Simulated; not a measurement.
# Au6Ge2Sr2, PBE: a self-consistent calculation at fixed positions

Program: an electronic-structure code (development build), plane waves with its own PAW datasets. The cell is strained, with displaced atoms. It was generated, and needn't be a real material.

## Input

Lengths are in Å, energies in eV and positions fractional. Keys for the starting density, mixing and convergence are left out.

```yaml
crystal:
  lattice:
    - [6.196276, -0.211318, -0.115803]
    - [-0.211318, 6.128717, 0.009066]
    - [-0.101834, 0.007972, 5.583883]
  atoms:
    - { symbol: Au, position: [0.993184, 0.499386, 0.503618] }
    - { symbol: Au, position: [0.004439, 0.008094, 0.488781] }
    - { symbol: Au, position: [0.50604, 0.006202, 0.496765] }
    - { symbol: Au, position: [0.506448, 0.49785, 0.494185] }
    - { symbol: Au, position: [0.247027, 0.25479, 0.810013] }
    - { symbol: Au, position: [0.751851, 0.752866, 0.169415] }
    - { symbol: Ge, position: [0.248154, 0.250987, 0.261713] }
    - { symbol: Ge, position: [0.749483, 0.742951, 0.734842] }
    - { symbol: Sr, position: [0.254468, 0.748935, 0.005388] }
    - { symbol: Sr, position: [0.751463, 0.244885, 0.999257] }
kpoints:
  mp_grid: { grid: [3, 3, 3], shift: [0.0, 0.5, 0.5] }
magnetization:
  spin_polarized: false
scf:
  occupations: { method: cold, width: 0.1965 }
  lower_state_search: "off"
hamiltonian:
  pseudopotentials: { kind: paw }
  xc: pbe
basis:
  ecutwfc: 420
```

## Result

- Free energy: -94578.8340 eV per cell, -9457.8834 eV per atom (its zero depends on the PAW datasets)
- Energy extrapolated to zero smearing: -94578.8221 eV per cell
- Valence electrons: 162
- k-points at the start of the run: 14
- Spin: not polarised

Electrons near each atom are the smooth valence density's integral over a sphere (radii in Å: Au 1.40, Ge 1.40, Sr 1.40). The spheres may overlap, only waves up to 11 Å⁻¹ are summed, and the values aren't ionic charges.

| Atom | Electrons |
|---|---|
| Au 1 | 17.89 |
| Au 2 | 17.98 |
| Au 3 | 17.89 |
| Au 4 | 18.00 |
| Au 5 | 17.99 |
| Au 6 | 18.00 |
| Ge 7 | 13.29 |
| Ge 8 | 13.30 |
| Sr 9 | 8.00 |
| Sr 10 | 8.01 |

Long-wave Fourier components of the smooth valence density, as its integral over the cell times exp(-iG·r), in electrons:

| h k l | d, Å | Re | Im |
|---|---|---|---|
| 1 0 0 | 6.182 | 0.47 | 1.58 |
| 0 1 0 | 6.118 | -0.66 | -1.81 |
| 0 0 1 | 5.581 | -38.3 | -1.05 |
| 1 -1 0 | 4.505 | 40.1 | 0.01 |
| 1 0 -1 | 4.221 | -3.58 | 0.03 |
| 1 1 0 | 4.207 | -39.3 | -1.09 |
| 0 1 1 | 4.125 | 4.23 | 0.81 |
| 0 1 -1 | 4.121 | -3.77 | 5.19 |
| 1 0 1 | 4.069 | 3.58 | 0.19 |
| 1 -1 -1 | 3.554 | -1.28 | 2.28 |
| 1 -1 1 | 3.459 | -0.95 | 1.06 |
| 1 1 -1 | 3.400 | 0.54 | 3.56 |
| 1 1 1 | 3.321 | 1.59 | -0.98 |
| 2 0 0 | 3.091 | -5.21 | -1.64 |

This state isn't known to be the ground state.
